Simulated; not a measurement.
# Cs2PtCl6, r2SCAN: a self-consistent calculation at fixed positions

Program: an electronic-structure code (development build), plane waves with its own PAW datasets. The cell is disordered. It was generated, and needn't be a real material.

## Input

Lengths are in Å, energies in eV and positions fractional. Keys for the starting density, mixing and convergence are left out.

```yaml
crystal:
  lattice:
    - [6.588739, 0.686138, 0.633434]
    - [-1.559537, 6.993825, -0.176324]
    - [0.977617, -0.619265, 6.478577]
  atoms:
    - { symbol: Cs, position: [0.103391, 0.918442, 0.706627] }
    - { symbol: Cs, position: [0.682983, 0.689825, 0.270137] }
    - { symbol: Pt, position: [0.575879, 0.20767, 0.44945] }
    - { symbol: Cl, position: [0.080679, 0.370448, 0.009005] }
    - { symbol: Cl, position: [0.352691, 0.998924, 0.160235] }
    - { symbol: Cl, position: [0.746293, 0.506197, 0.721602] }
    - { symbol: Cl, position: [0.563427, 0.81843, 0.821006] }
    - { symbol: Cl, position: [0.007125, 0.156373, 0.308327] }
    - { symbol: Cl, position: [0.607578, 0.201915, 0.899078] }
kpoints:
  mp_grid: { grid: [3, 3, 3], shift: [0.5, 0.0, 0.5] }
magnetization:
  spin_polarized: false
scf:
  occupations: { method: gaussian, width: 0.2717 }
  lower_state_search: "off"
hamiltonian:
  pseudopotentials: { kind: paw }
  xc: r2scan
basis:
  ecutwfc: 500
```

## Result

- Free energy: -30412.9951 eV per cell, -3379.2217 eV per atom (its zero depends on the PAW datasets)
- Energy extrapolated to zero smearing: -30412.8281 eV per cell
- Valence electrons: 78
- k-points at the start of the run: 14
- Spin: not polarised

Electrons near each atom are the smooth valence density's integral over a sphere (radii in Å: Cs 1.40, Pt 1.40, Cl 1.28). The spheres may overlap, only waves up to 11 Å⁻¹ are summed, and the values aren't ionic charges.

| Atom | Electrons |
|---|---|
| Cs 1 | 6.68 |
| Cs 2 | 6.68 |
| Pt 3 | 16.50 |
| Cl 4 | 6.09 |
| Cl 5 | 6.10 |
| Cl 6 | 6.06 |
| Cl 7 | 6.13 |
| Cl 8 | 6.05 |
| Cl 9 | 6.04 |

Long-wave Fourier components of the smooth valence density, as the integral over the cell of the density times exp(-iG·r), in electrons:

| h k l | d, Å | Re | Im |
|---|---|---|---|
| 0 1 0 | 7.062 | 11.3 | -15.5 |
| 1 0 0 | 6.450 | -14.2 | 13.5 |
| 0 0 1 | 6.352 | -4.16 | -1.21 |
| 1 0 1 | 5.117 | 4.50 | -7.48 |
| 0 1 -1 | 5.048 | 4.30 | 11.5 |
| 1 -1 0 | 4.981 | -7.78 | -13.3 |
| 1 1 0 | 4.571 | -2.96 | -4.70 |
| 1 -1 1 | 4.524 | 4.66 | 10.8 |
| 0 1 1 | 4.453 | -11.0 | 3.62 |
| 1 0 -1 | 4.102 | 9.40 | -8.43 |
| 1 1 1 | 3.845 | -10.7 | -6.01 |
| 1 1 -1 | 3.588 | -9.03 | -14.2 |
| 0 2 0 | 3.531 | -11.0 | -4.59 |
| 1 -1 -1 | 3.507 | -2.10 | 13.1 |

This state isn't known to be the ground state.
